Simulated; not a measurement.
# NaBa4O8, PBE: a self-consistent calculation at fixed positions

Program: an electronic-structure code (development build), plane waves with its own PAW datasets. The cell is a crystal's, with a point defect. It was generated, and needn't be a real material.

## Input

Lengths are in Å, energies in eV and positions fractional. Keys for the starting density, mixing and convergence are left out.

```yaml
crystal:
  lattice:
    - [-0.030348, 6.108217, 0.016253]
    - [6.052669, -0.030348, -0.040808]
    - [3.064041, 3.017873, -7.785169]
  atoms:
    - { symbol: Na, position: [0.501052, 0.502534, 0.996578] }
    - { symbol: Ba, position: [0.603052, 0.116828, 0.779804] }
    - { symbol: Ba, position: [0.114484, 0.615708, 0.763725] }
    - { symbol: Ba, position: [0.385151, 0.874655, 0.234023] }
    - { symbol: Ba, position: [0.889508, 0.387551, 0.234649] }
    - { symbol: O, position: [0.35241, 0.353593, 0.298704] }
    - { symbol: O, position: [0.658956, 0.652347, 0.695419] }
    - { symbol: O, position: [0.256754, 0.263749, 0.482517] }
    - { symbol: O, position: [0.748582, 0.752949, 0.500358] }
    - { symbol: O, position: [0.229719, 0.230022, 0.004477] }
    - { symbol: O, position: [0.237976, 0.771251, 0.003834] }
    - { symbol: O, position: [0.767891, 0.760626, 0.002845] }
    - { symbol: O, position: [0.76843, 0.231087, 0.002977] }
kpoints:
  mp_grid: { grid: [3, 3, 3], shift: [0.0, 0.5, 0.5] }
magnetization:
  spin_polarized: false
scf:
  occupations: { method: fermi_dirac }
  lower_state_search: "off"
hamiltonian:
  pseudopotentials: { kind: paw }
  xc: pbe
basis:
  ecutwfc: 420
```

## Result

- Free energy: -29822.7720 eV per cell, -2294.0594 eV per atom (its zero depends on the PAW datasets)
- Energy extrapolated to zero smearing: -29822.5425 eV per cell
- Valence electrons: 97
- k-points at the start of the run: 14
- Spin: not polarised

Electrons near each atom are the smooth valence density's integral over a sphere (radii in Å: Na 1.40, Ba 1.40, O 0.95). The spheres may overlap, only waves up to 11 Å⁻¹ are summed, and the values aren't ionic charges.

| Atom | Electrons |
|---|---|
| Na 1 | 8.59 |
| Ba 2 | 7.35 |
| Ba 3 | 7.32 |
| Ba 4 | 7.34 |
| Ba 5 | 7.33 |
| O 6 | 5.63 |
| O 7 | 5.54 |
| O 8 | 5.58 |
| O 9 | 5.48 |
| O 10 | 5.44 |
| O 11 | 5.46 |
| O 12 | 5.44 |
| O 13 | 5.44 |

Long-wave Fourier components of the smooth valence density, as its integral over the cell times exp(-iG·r), in electrons:

| h k l | d, Å | Re | Im |
|---|---|---|---|
| 0 0 1 | 7.772 | 20.9 | -1.13 |
| 1 0 0 | 5.695 | -12.4 | -0.19 |
| 1 0 1 | 5.675 | -13.0 | -0.16 |
| 0 1 1 | 5.666 | -11.3 | -0.25 |
| 0 1 0 | 5.614 | -12.8 | 0.71 |
| 1 -1 0 | 4.321 | 6.32 | 0.08 |
| 1 1 1 | 4.278 | 6.40 | -1.24 |
| 0 1 2 | 3.962 | 6.71 | 0.28 |
| 1 0 -1 | 3.962 | 4.90 | 0.19 |
| 1 0 2 | 3.941 | 4.58 | -0.57 |
| 0 1 -1 | 3.910 | 5.61 | -0.62 |
| 0 0 2 | 3.886 | 10.6 | 0.89 |
| 1 -1 -1 | 3.798 | -8.99 | 0.00 |
| 1 1 2 | 3.757 | -7.48 | -0.75 |

This state isn't known to be the ground state.
